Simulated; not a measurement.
# Te3, PBE: a self-consistent calculation at fixed positions

Program: an electronic-structure code (development build), plane waves with its own PAW datasets. The cell is a known structure type with other elements put in, then strained and with its atoms displaced. It was generated, and needn't be a real material.

## Input

Lengths are in Å, energies in eV and positions fractional. Keys for the starting density, mixing and convergence are left out.

```yaml
crystal:
  lattice:
    - [4.25435, 0.130514, 0.097481]
    - [-2.014146, 3.698859, 0.042896]
    - [0.152826, 0.165889, 7.380035]
  atoms:
    - { symbol: Te, position: [0.007228, 0.026993, 0.997126] }
    - { symbol: Te, position: [0.30615, 0.661102, 0.265365] }
    - { symbol: Te, position: [0.650396, 0.321246, 0.741163] }
kpoints:
  mp_grid: { grid: [5, 5, 3], shift: [0.0, 0.5, 0.0] }
magnetization:
  spin_polarized: false
scf:
  occupations: { method: methfessel_paxton, width: 0.2747 }
  lower_state_search: "off"
hamiltonian:
  pseudopotentials: { kind: paw }
  xc: pbe
basis:
  ecutwfc: 420
```

## Result

- Free energy: -20939.4603 eV per cell, -6979.8201 eV per atom (its zero depends on the PAW datasets)
- Energy extrapolated to zero smearing: -20939.4639 eV per cell
- Valence electrons: 48
- k-points at the start of the run: 38
- Spin: not polarised

Electrons near each atom are the smooth valence density's integral over a sphere (radii in Å: Te 1.40). The spheres may overlap, only waves up to 11 Å⁻¹ are summed, and the values aren't ionic charges.

| Atom | Electrons |
|---|---|
| Te 1 | 13.82 |
| Te 2 | 13.93 |
| Te 3 | 13.95 |

Long-wave Fourier components of the smooth valence density, as its integral over the cell times exp(-iG·r), in electrons:

| h k l | d, Å | Re | Im |
|---|---|---|---|
| 0 0 1 | 7.369 | 12.1 | 0.29 |
| 1 0 0 | 3.794 | 0.66 | -1.88 |
| 0 1 0 | 3.756 | 0.14 | -2.40 |
| 0 0 2 | 3.684 | -10.8 | 1.28 |
| 1 -1 0 | 3.606 | -1.13 | 0.36 |
| 1 0 1 | 3.458 | -7.22 | -2.35 |
| 0 1 1 | 3.409 | 29.0 | -0.85 |
| 1 0 -1 | 3.294 | 28.2 | 2.28 |
| 0 1 -1 | 3.287 | -7.02 | -3.15 |
| 1 -1 1 | 3.257 | 27.3 | 2.46 |
| 1 -1 -1 | 3.222 | -5.89 | -0.55 |
| 1 0 2 | 2.726 | 18.7 | 0.91 |
| 0 1 2 | 2.691 | 14.2 | -1.11 |
| 1 -1 2 | 2.595 | 14.8 | 1.59 |

This state isn't known to be the ground state.
